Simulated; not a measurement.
# Au8Ba4, a composed functional: a self-consistent calculation at fixed positions

Program: an electronic-structure code (development build), plane waves with its own PAW datasets. The cell is a known structure type with other elements put in, at an estimated volume. It was generated, and needn't be a real material.

## Input

Lengths are in Å, energies in eV and positions fractional. Keys for the starting density, mixing and convergence are left out.

```yaml
crystal:
  lattice:
    - [7.773764, 0.0, 0.0]
    - [0.0, 4.770472, 0.0]
    - [0.0, 0.0, 8.993851]
  atoms:
    - { symbol: Au, position: [0.043, 0.25, 0.174] }
    - { symbol: Au, position: [0.457, 0.75, 0.674] }
    - { symbol: Au, position: [0.543, 0.25, 0.326] }
    - { symbol: Au, position: [0.957, 0.75, 0.826] }
    - { symbol: Ba, position: [0.26029, 0.25, 0.88863] }
    - { symbol: Ba, position: [0.23971, 0.75, 0.38863] }
    - { symbol: Ba, position: [0.76029, 0.25, 0.61137] }
    - { symbol: Ba, position: [0.73971, 0.75, 0.11137] }
    - { symbol: Au, position: [0.646, 0.25, 0.9135] }
    - { symbol: Au, position: [0.854, 0.75, 0.4135] }
    - { symbol: Au, position: [0.146, 0.25, 0.5865] }
    - { symbol: Au, position: [0.354, 0.75, 0.0865] }
kpoints:
  mp_grid: { grid: [3, 4, 2], shift: [0.5, 0.0, 0.5] }
magnetization:
  spin_polarized: false
scf:
  occupations: { method: fermi_dirac }
  lower_state_search: "off"
hamiltonian:
  pseudopotentials: { kind: paw }
  xc:
    exchange: { pbe: { weight: 1.0, kappa: 0.671, mu: 0.2611 } }
    correlation: pbe
basis:
  ecutwfc: 420
```

## Result

- Free energy: -129603.2408 eV per cell, -10800.2701 eV per atom (its zero depends on the PAW datasets)
- Energy extrapolated to zero smearing: -129603.2390 eV per cell
- Valence electrons: 192
- k-points at the start of the run: 6
- Spin: not polarised

Electrons near each atom are the smooth valence density's integral over a sphere (radii in Å: Au 1.40, Ba 1.40). The spheres may overlap, only waves up to 11 Å⁻¹ are summed, and the values aren't ionic charges.

| Atom | Electrons |
|---|---|
| Au 1 | 17.77 |
| Au 2 | 17.77 |
| Au 3 | 17.77 |
| Au 4 | 17.77 |
| Ba 5 | 7.48 |
| Ba 6 | 7.48 |
| Ba 7 | 7.48 |
| Ba 8 | 7.48 |
| Au 9 | 17.89 |
| Au 10 | 17.89 |
| Au 11 | 17.89 |
| Au 12 | 17.89 |

Long-wave Fourier components of the smooth valence density, as its integral over the cell times exp(-iG·r), in electrons:

| h k l | d, Å | Re | Im |
|---|---|---|---|
| 1 0 1 | 5.881 | -6.59 | 0.00 |
| 1 0 -1 | 5.881 | -6.59 | 0.00 |
| 0 0 2 | 4.497 | -2.75 | 0.00 |
| 0 1 1 | 4.214 | -7.74 | 0.00 |
| 0 1 -1 | 4.214 | 7.74 | 0.00 |
| 1 0 2 | 3.893 | -32.4 | 0.00 |
| 1 0 -2 | 3.893 | 32.4 | 0.00 |
| 2 0 0 | 3.887 | 13.8 | 0.00 |
| 1 1 1 | 3.705 | 16.1 | 0.00 |
| 1 1 -1 | 3.705 | 16.1 | 0.00 |
| 1 -1 1 | 3.705 | -16.1 | 0.00 |
| 1 -1 -1 | 3.705 | -16.1 | 0.00 |
| 2 0 1 | 3.568 | 0.80 | 0.00 |
| 2 0 -1 | 3.568 | -0.80 | 0.00 |

This state isn't known to be the ground state.
